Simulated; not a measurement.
# LuSb2, RPBE with spin-orbit coupling: a self-consistent calculation at fixed positions

Program: an electronic-structure code (development build), plane waves with its own PAW datasets. The cell is a known structure type with other elements put in, at an estimated volume. It was generated, and needn't be a real material.

## Input

Lengths are in Å, energies in eV and positions fractional. Keys for the starting density, mixing and convergence are left out.

```yaml
crystal:
  lattice:
    - [0.0, 3.289595, 3.289595]
    - [3.289595, 0.0, 3.289595]
    - [3.289595, 3.289595, 0.0]
  atoms:
    - { symbol: Lu, position: [0.0, 0.0, 0.0] }
    - { symbol: Sb, position: [0.25, 0.25, 0.25] }
    - { symbol: Sb, position: [0.75, 0.75, 0.75] }
kpoints:
  mp_grid: { grid: [5, 5, 5], shift: [0.0, 0.0, 0.0] }
magnetization:
  noncollinear: true
  spin_orbit: true
scf:
  occupations: { method: fermi_dirac }
hamiltonian:
  pseudopotentials: { kind: paw_fr }
  xc: rpbe
basis:
  ecutwfc: 420
```

## Result

- Free energy: -27752.3499 eV per cell, -9250.7833 eV per atom (its zero depends on the PAW datasets)
- Energy extrapolated to zero smearing: -27752.3063 eV per cell
- Valence electrons: 55
- k-points at the start of the run: 10
- Spin: spinor wavefunctions, with every site's spin moment under 0.01 μB

Electrons near each atom are the smooth valence density's integral over a sphere (radii in Å: Lu 1.40, Sb 1.40). The spheres may overlap, only waves up to 11 Å⁻¹ are summed, and the values aren't ionic charges.

| Atom | Electrons |
|---|---|
| Lu 1 | 23.29 |
| Sb 2 | 13.32 |
| Sb 3 | 13.32 |

Long-wave Fourier components of the smooth valence density, as its integral over the cell times exp(-iG·r), in electrons:

| h k l | d, Å | Re | Im |
|---|---|---|---|
| 0 1 0 | 3.799 | 19.4 | 0.00 |
| 1 0 0 | 3.799 | 19.4 | 0.00 |
| 1 1 1 | 3.799 | 19.4 | 0.00 |
| 0 0 1 | 3.799 | 19.4 | 0.00 |
| 0 1 1 | 3.290 | -1.04 | 0.00 |
| 1 0 1 | 3.290 | -1.04 | 0.00 |
| 1 1 0 | 3.290 | -1.04 | 0.00 |
| 1 1 2 | 2.326 | 28.3 | 0.00 |
| 1 -1 0 | 2.326 | 28.3 | 0.00 |
| 0 1 -1 | 2.326 | 28.3 | 0.00 |
| 1 0 -1 | 2.326 | 28.3 | 0.00 |
| 1 2 1 | 2.326 | 28.3 | 0.00 |
| 2 1 1 | 2.326 | 28.3 | 0.00 |
| 0 1 2 | 1.984 | 12.4 | 0.00 |

This state isn't known to be the ground state.
